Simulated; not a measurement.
# Ag2Cr2Se4, PBE: a self-consistent calculation at fixed positions

Program: an electronic-structure code (development build), plane waves with its own PAW datasets. The cell is disordered. It was generated, and needn't be a real material.

## Input

Lengths are in Å, energies in eV and positions fractional. Keys for the starting density, mixing and convergence are left out.

```yaml
crystal:
  lattice:
    - [5.339613, 0.366189, 0.737753]
    - [-1.006364, 4.721415, -0.528821]
    - [0.801702, 0.905401, 6.865631]
  atoms:
    - { symbol: Ag, position: [0.966142, 0.340375, 0.4227] }
    - { symbol: Ag, position: [0.939452, 0.565689, 0.850803] }
    - { symbol: Cr, position: [0.636911, 0.845914, 0.649888] }
    - { symbol: Cr, position: [0.370897, 0.495943, 0.018281] }
    - { symbol: Se, position: [0.301498, 0.228225, 0.660776] }
    - { symbol: Se, position: [0.643964, 0.053266, 0.022064] }
    - { symbol: Se, position: [0.372398, 0.79426, 0.360776] }
    - { symbol: Se, position: [0.958595, 0.845763, 0.205065] }
kpoints:
  mp_grid: { grid: [4, 4, 3], shift: [0.5, 0.0, 0.0] }
magnetization:
  spin_polarized: false
scf:
  occupations: { method: fermi_dirac }
  lower_state_search: "off"
hamiltonian:
  pseudopotentials: { kind: paw }
  xc: pbe
basis:
  ecutwfc: 420
```

## Result

- Free energy: -43807.1804 eV per cell, -5475.8976 eV per atom (its zero depends on the PAW datasets)
- Energy extrapolated to zero smearing: -43806.9406 eV per cell
- Valence electrons: 130
- k-points at the start of the run: 24
- Spin: not polarised

Electrons near each atom are the smooth valence density's integral over a sphere (radii in Å: Ag 1.40, Cr 1.40, Se 1.40). The spheres may overlap, only waves up to 11 Å⁻¹ are summed, and the values aren't ionic charges.

| Atom | Electrons |
|---|---|
| Ag 1 | 17.93 |
| Ag 2 | 17.97 |
| Cr 3 | 12.80 |
| Cr 4 | 12.81 |
| Se 5 | 14.79 |
| Se 6 | 14.91 |
| Se 7 | 14.89 |
| Se 8 | 14.85 |

Long-wave Fourier components of the smooth valence density, as its integral over the cell times exp(-iG·r), in electrons:

| h k l | d, Å | Re | Im |
|---|---|---|---|
| 0 0 1 | 6.733 | 1.47 | -0.13 |
| 1 0 0 | 5.156 | 5.89 | 1.26 |
| 0 1 0 | 4.795 | -2.39 | 8.50 |
| 1 0 1 | 4.728 | -7.92 | 3.01 |
| 0 1 1 | 3.975 | 6.59 | -3.90 |
| 0 1 -1 | 3.841 | -15.8 | 17.2 |
| 1 -1 0 | 3.825 | -11.0 | 16.7 |
| 1 0 -1 | 3.661 | -1.56 | 17.9 |
| 1 -1 1 | 3.587 | 10.0 | -2.20 |
| 0 0 2 | 3.366 | 4.44 | 4.20 |
| 1 1 0 | 3.264 | -26.5 | 7.75 |
| 1 0 2 | 3.228 | -13.2 | 24.7 |
| 1 1 1 | 3.182 | 6.05 | 3.67 |
| 1 -1 -1 | 3.115 | -5.04 | -16.4 |

This state isn't known to be the ground state.
